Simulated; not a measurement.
# Mn2Bi2Fe2O6Ba2, PBE: a self-consistent calculation at fixed positions

Program: an electronic-structure code (development build), plane waves with its own PAW datasets. The cell is a stack of two films. It was generated, and needn't be a real material.

## Input

Lengths are in Å, energies in eV and positions fractional. Keys for the starting density, mixing and convergence are left out.

```yaml
crystal:
  lattice:
    - [5.789009, 0.008753, 0.05488]
    - [-0.006169, -4.161285, 0.040492]
    - [0.093662, -0.098054, 10.123723]
  atoms:
    - { symbol: Mn, position: [0.921571, 0.776544, 0.201432] }
    - { symbol: Mn, position: [0.417557, 0.791881, 0.194775] }
    - { symbol: Bi, position: [0.159512, 0.286551, 0.328612] }
    - { symbol: Bi, position: [0.669912, 0.292306, 0.06639] }
    - { symbol: Fe, position: [0.882354, 0.277168, 0.502387] }
    - { symbol: Fe, position: [0.38274, 0.277286, 0.762957] }
    - { symbol: O, position: [0.631833, 0.272996, 0.630385] }
    - { symbol: O, position: [0.129874, 0.267659, 0.895202] }
    - { symbol: O, position: [0.879908, 0.768342, 0.496884] }
    - { symbol: O, position: [0.381161, 0.77536, 0.76391] }
    - { symbol: O, position: [0.125534, 0.26264, 0.636097] }
    - { symbol: O, position: [0.632781, 0.264631, 0.892645] }
    - { symbol: Ba, position: [0.379323, 0.775504, 0.501396] }
    - { symbol: Ba, position: [0.880565, 0.768931, 0.763183] }
kpoints:
  mp_grid: { grid: [3, 4, 2], shift: [0.5, 0.0, 0.0] }
magnetization:
  spin_polarized: false
scf:
  occupations: { method: fermi_dirac }
  lower_state_search: "off"
hamiltonian:
  pseudopotentials: { kind: paw }
  xc: pbe
basis:
  ecutwfc: 420
```

## Result

- Free energy: -56846.0414 eV per cell, -4060.4315 eV per atom (its zero depends on the PAW datasets)
- Energy extrapolated to zero smearing: -56845.5781 eV per cell
- Valence electrons: 148
- k-points at the start of the run: 14
- Spin: not polarised

Electrons near each atom are the smooth valence density's integral over a sphere (radii in Å: Mn 1.40, Bi 1.40, Fe 1.40, O 0.95, Ba 1.40). The spheres may overlap, only waves up to 11 Å⁻¹ are summed, and the values aren't ionic charges.

| Atom | Electrons |
|---|---|
| Mn 1 | 14.08 |
| Mn 2 | 14.16 |
| Bi 3 | 13.13 |
| Bi 4 | 13.33 |
| Fe 5 | 16.06 |
| Fe 6 | 16.09 |
| O 7 | 5.62 |
| O 8 | 5.43 |
| O 9 | 5.54 |
| O 10 | 5.52 |
| O 11 | 5.60 |
| O 12 | 5.84 |
| Ba 13 | 7.49 |
| Ba 14 | 7.39 |

Long-wave Fourier components of the smooth valence density, as its integral over the cell times exp(-iG·r), in electrons:

| h k l | d, Å | Re | Im |
|---|---|---|---|
| 0 0 1 | 10.121 | -10.9 | 1.01 |
| 1 0 0 | 5.788 | 1.24 | 0.17 |
| 1 0 1 | 5.066 | -15.0 | -8.80 |
| 0 0 2 | 5.061 | -17.5 | -10.8 |
| 1 0 -1 | 4.984 | -22.3 | 16.5 |
| 0 1 0 | 4.161 | -3.62 | -21.6 |
| 0 1 1 | 3.875 | 26.9 | 0.47 |
| 1 0 2 | 3.846 | 26.5 | 34.2 |
| 0 1 -1 | 3.822 | -24.8 | 8.45 |
| 1 0 -2 | 3.775 | -2.22 | 20.3 |
| 1 -1 0 | 3.384 | -1.55 | -0.71 |
| 0 0 3 | 3.374 | -29.3 | -0.75 |
| 1 1 0 | 3.373 | -0.55 | -1.94 |
| 0 1 2 | 3.245 | 9.14 | -21.8 |

This state isn't known to be the ground state.
